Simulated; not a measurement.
# RbF2Yb, r2SCAN: a self-consistent calculation at fixed positions

Program: an electronic-structure code (development build), plane waves with its own PAW datasets. The cell is a known structure type with other elements put in, then strained and with its atoms displaced. It was generated, and needn't be a real material.

## Input

Lengths are in Å, energies in eV and positions fractional. Keys for the starting density, mixing and convergence are left out.

```yaml
crystal:
  lattice:
    - [1.680113, 2.930222, -0.001394]
    - [-1.758776, 2.975639, -0.043867]
    - [0.106102, -2.017767, 6.502723]
  atoms:
    - { symbol: Rb, position: [0.972926, 0.997932, 0.9749] }
    - { symbol: F, position: [0.190558, 0.193476, 0.659911] }
    - { symbol: F, position: [0.759204, 0.782367, 0.34449] }
    - { symbol: Yb, position: [0.518971, 0.520988, 0.501388] }
kpoints:
  mp_grid: { grid: [6, 6, 3], shift: [0.5, 0.0, 0.0] }
magnetization:
  spin_polarized: false
scf:
  occupations: { method: fermi_dirac, width: 0.0287 }
  lower_state_search: standard
hamiltonian:
  pseudopotentials: { kind: paw }
  xc: r2scan
basis:
  ecutwfc: 500
```

## Result

- Free energy: -18706.7637 eV per cell, -4676.6909 eV per atom (its zero depends on the PAW datasets)
- Energy extrapolated to zero smearing: -18706.7616 eV per cell
- Valence electrons: 47
- k-points at the start of the run: 54
- Spin: not polarised

Electrons near each atom are the smooth valence density's integral over a sphere (radii in Å: Rb 1.40, F 0.96, Yb 1.40). The spheres may overlap, only waves up to 11 Å⁻¹ are summed, and the values aren't ionic charges.

| Atom | Electrons |
|---|---|
| Rb 1 | 7.59 |
| F 2 | 6.82 |
| F 3 | 6.81 |
| Yb 4 | 22.56 |

Long-wave Fourier components of the smooth valence density, as its integral over the cell times exp(-iG·r), in electrons:

| h k l | d, Å | Re | Im |
|---|---|---|---|
| 0 0 1 | 6.486 | -21.7 | 1.44 |
| 0 0 2 | 3.243 | 17.1 | 1.24 |
| 0 1 0 | 2.957 | -9.34 | 2.45 |
| 1 1 -1 | 2.925 | -11.1 | 4.24 |
| 1 0 0 | 2.910 | -10.1 | 2.97 |
| 0 1 -1 | 2.895 | 9.78 | -3.49 |
| 1 1 0 | 2.813 | 10.1 | -5.43 |
| 1 0 -1 | 2.801 | 9.85 | -3.40 |
| 1 1 -2 | 2.540 | 25.2 | -1.82 |
| 1 0 1 | 2.529 | 24.6 | 0.11 |
| 0 1 1 | 2.524 | 24.2 | -1.15 |
| 0 1 -2 | 2.412 | -4.00 | 1.50 |
| 1 1 1 | 2.335 | -2.81 | 6.29 |
| 1 0 -2 | 2.329 | -3.66 | 2.40 |

This state isn't known to be the ground state.
